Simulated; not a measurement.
# ThIn3, PBE: a self-consistent calculation at fixed positions

Program: an electronic-structure code (development build), plane waves with its own PAW datasets. The cell is strained, with displaced atoms. It was generated, and needn't be a real material.

## Input

Lengths are in Å, energies in eV and positions fractional. Keys for the starting density, mixing and convergence are left out.

```yaml
crystal:
  lattice:
    - [4.848355, 0.122861, -0.026174]
    - [0.122861, 4.859158, 0.13038]
    - [-0.026174, 0.13038, 5.05276]
  atoms:
    - { symbol: Th, position: [0.02121, 0.025459, 0.047625] }
    - { symbol: In, position: [0.871093, 0.454923, 0.534375] }
    - { symbol: In, position: [0.581756, 0.93356, 0.514329] }
    - { symbol: In, position: [0.540985, 0.492639, 0.967822] }
kpoints:
  mp_grid: { grid: [4, 4, 4], shift: [0.0, 0.5, 0.0] }
magnetization:
  spin_polarized: false
scf:
  occupations: { method: fermi_dirac, width: 0.0391 }
  lower_state_search: "off"
hamiltonian:
  pseudopotentials: { kind: paw }
  xc: pbe
basis:
  ecutwfc: 420
```

## Result

- Free energy: -30027.0208 eV per cell, -7506.7552 eV per atom (its zero depends on the PAW datasets)
- Energy extrapolated to zero smearing: -30027.0127 eV per cell
- Valence electrons: 51
- k-points at the start of the run: 32
- Spin: not polarised

Electrons near each atom are the smooth valence density's integral over a sphere (radii in Å: Th 1.40, In 1.40). The spheres may overlap, only waves up to 11 Å⁻¹ are summed, and the values aren't ionic charges.

| Atom | Electrons |
|---|---|
| Th 1 | 8.44 |
| In 2 | 11.58 |
| In 3 | 11.54 |
| In 4 | 11.51 |

Long-wave Fourier components of the smooth valence density, as its integral over the cell times exp(-iG·r), in electrons:

| h k l | d, Å | Re | Im |
|---|---|---|---|
| 0 0 1 | 5.047 | -3.05 | 2.99 |
| 0 1 0 | 4.849 | -3.45 | -0.41 |
| 1 0 0 | 4.843 | -4.49 | 14.1 |
| 0 1 1 | 3.593 | -3.44 | -6.67 |
| 1 1 0 | 3.518 | 0.63 | -9.99 |
| 1 0 -1 | 3.517 | 0.51 | -6.18 |
| 1 0 1 | 3.473 | -4.14 | -11.1 |
| 0 1 -1 | 3.408 | -3.64 | 1.86 |
| 1 -1 0 | 3.343 | 0.28 | 0.23 |
| 1 1 1 | 2.926 | 22.3 | 2.29 |
| 1 1 -1 | 2.847 | 18.9 | 4.01 |
| 1 -1 -1 | 2.847 | 19.4 | -2.89 |
| 1 -1 1 | 2.731 | 19.8 | -5.28 |
| 0 0 2 | 2.524 | 19.9 | -2.66 |

This state isn't known to be the ground state.
